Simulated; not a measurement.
# Yb2Ge4Lu4, r2SCAN +U: a self-consistent calculation at fixed positions

Program: an electronic-structure code (development build), plane waves with its own PAW datasets. The cell is a known structure type with other elements put in, at an estimated volume. It was generated, and needn't be a real material.

## Input

Lengths are in Å, energies in eV and positions fractional. Keys for the starting density, mixing and convergence are left out.

```yaml
crystal:
  lattice:
    - [2.2609891, 3.91614412, 0.0]
    - [-4.52197819, 7.83228824, 0.0]
    - [0.0, 0.0, 7.63419934]
  atoms:
    - { symbol: Yb, position: [0.0, 0.0, 0.0] }
    - { symbol: Yb, position: [0.0, 0.5, 0.0] }
    - { symbol: Ge, position: [0.3333, 0.1667, 0.74154] }
    - { symbol: Ge, position: [0.3333, 0.6667, 0.74154] }
    - { symbol: Ge, position: [0.6667, 0.3333, 0.25846] }
    - { symbol: Ge, position: [0.6667, 0.8333, 0.25846] }
    - { symbol: Lu, position: [0.3333, 0.1667, 0.368] }
    - { symbol: Lu, position: [0.3333, 0.6667, 0.368] }
    - { symbol: Lu, position: [0.6667, 0.3333, 0.632] }
    - { symbol: Lu, position: [0.6667, 0.8333, 0.632] }
kpoints:
  mp_grid: { grid: [5, 3, 3], shift: [0.5, 0.0, 0.0] }
magnetization:
  spin_polarized: true
scf:
  occupations: { method: fermi_dirac }
hamiltonian:
  pseudopotentials: { kind: paw }
  xc: r2scan
  hubbard:
    projectors: all-electron-ortho-atomic
    sites: [{ species: Yb, l: f, u_eff: 4.44 }]
basis:
  ecutwfc: 500
```

## Result

- Free energy: -103803.8636 eV per cell, -10380.3864 eV per atom (its zero depends on the PAW datasets)
- Energy extrapolated to zero smearing: -103803.8368 eV per cell
- Valence electrons: 204
- k-points at the start of the run: 23 (the crystal's symmetry wasn't imposed)
- Spin: collinear, with every site's spin moment under 0.01 μB

Electrons near each atom are the smooth valence density's integral over a sphere (radii in Å: Yb 1.40, Ge 1.40, Lu 1.40). The spheres may overlap, only waves up to 11 Å⁻¹ are summed, and the values aren't ionic charges.

| Atom | Electrons |
|---|---|
| Yb 1 | 22.04 |
| Yb 2 | 22.04 |
| Ge 3 | 13.21 |
| Ge 4 | 13.21 |
| Ge 5 | 13.21 |
| Ge 6 | 13.21 |
| Lu 7 | 22.91 |
| Lu 8 | 22.91 |
| Lu 9 | 22.91 |
| Lu 10 | 22.91 |

Long-wave Fourier components of the smooth valence density, as its integral over the cell times exp(-iG·r), in electrons:

| h k l | d, Å | Re | Im |
|---|---|---|---|
| 0 0 1 | 7.634 | -21.0 | 0.00 |
| 1 0 0 | 3.916 | -23.8 | 0.00 |
| 0 2 0 | 3.916 | -23.9 | 0.00 |
| 1 2 0 | 3.916 | -23.8 | 0.00 |
| 0 0 2 | 3.817 | -13.9 | 0.00 |
| 1 0 1 | 3.484 | 51.5 | 0.00 |
| 1 0 -1 | 3.484 | 72.5 | 0.00 |
| 0 2 1 | 3.484 | 51.5 | 0.00 |
| 0 2 -1 | 3.484 | 72.6 | 0.00 |
| 1 2 1 | 3.484 | 72.5 | 0.00 |
| 1 2 -1 | 3.484 | 51.5 | 0.00 |
| 1 0 2 | 2.733 | 105 | 0.00 |
| 1 0 -2 | 2.733 | -0.34 | 0.00 |
| 0 2 2 | 2.733 | 105 | 0.00 |

This state isn't known to be the ground state.
